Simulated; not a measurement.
# Gd2Ag4, PBEsol: a self-consistent calculation at fixed positions

Program: an electronic-structure code (development build), plane waves with its own PAW datasets. The cell is a known structure type with other elements put in, at an estimated volume. It was generated, and needn't be a real material.

## Input

Lengths are in Å, energies in eV and positions fractional. Keys for the starting density, mixing and convergence are left out.

```yaml
crystal:
  lattice:
    - [0.0, 3.946061, 3.946061]
    - [3.946061, 0.0, 3.946061]
    - [3.946061, 3.946061, 0.0]
  atoms:
    - { symbol: Gd, position: [0.0, 0.0, 0.0] }
    - { symbol: Gd, position: [0.25, 0.25, 0.25] }
    - { symbol: Ag, position: [0.625, 0.625, 0.625] }
    - { symbol: Ag, position: [0.125, 0.625, 0.625] }
    - { symbol: Ag, position: [0.625, 0.625, 0.125] }
    - { symbol: Ag, position: [0.625, 0.125, 0.625] }
kpoints:
  mp_grid: { grid: [4, 4, 4], shift: [0.0, 0.0, 0.0] }
magnetization:
  spin_polarized: false
scf:
  occupations: { method: fermi_dirac }
  lower_state_search: "off"
hamiltonian:
  pseudopotentials: { kind: paw }
  xc: pbesol
basis:
  ecutwfc: 420
```

## Result

- Free energy: -48532.5807 eV per cell, -8088.7635 eV per atom (its zero depends on the PAW datasets)
- Energy extrapolated to zero smearing: -48531.7131 eV per cell
- Valence electrons: 112
- k-points at the start of the run: 8
- Spin: not polarised

Electrons near each atom are the smooth valence density's integral over a sphere (radii in Å: Gd 1.40, Ag 1.40). The spheres may overlap, only waves up to 11 Å⁻¹ are summed, and the values aren't ionic charges.

| Atom | Electrons |
|---|---|
| Gd 1 | 15.88 |
| Gd 2 | 15.88 |
| Ag 3 | 18.20 |
| Ag 4 | 18.20 |
| Ag 5 | 18.20 |
| Ag 6 | 18.20 |

Long-wave Fourier components of the smooth valence density, as its integral over the cell times exp(-iG·r), in electrons:

| h k l | d, Å | Re | Im |
|---|---|---|---|
| 0 1 0 | 4.556 | -8.48 | 8.48 |
| 1 0 0 | 4.556 | -8.48 | 8.48 |
| 0 0 1 | 4.556 | -8.48 | 8.48 |
| 1 1 1 | 4.556 | -8.48 | -8.48 |
| 1 -1 0 | 2.790 | 19.7 | 0.00 |
| 0 1 -1 | 2.790 | 19.7 | 0.00 |
| 1 0 -1 | 2.790 | 19.7 | 0.00 |
| 1 2 1 | 2.790 | 19.7 | 0.00 |
| 2 1 1 | 2.790 | 19.7 | 0.00 |
| 1 1 2 | 2.790 | 19.7 | 0.00 |
| 0 2 1 | 2.380 | 22.9 | 22.9 |
| 1 2 0 | 2.380 | 22.9 | 22.9 |
| 1 -1 1 | 2.380 | 22.9 | -22.9 |
| 1 -1 -1 | 2.380 | 22.9 | 22.9 |

This state isn't known to be the ground state.
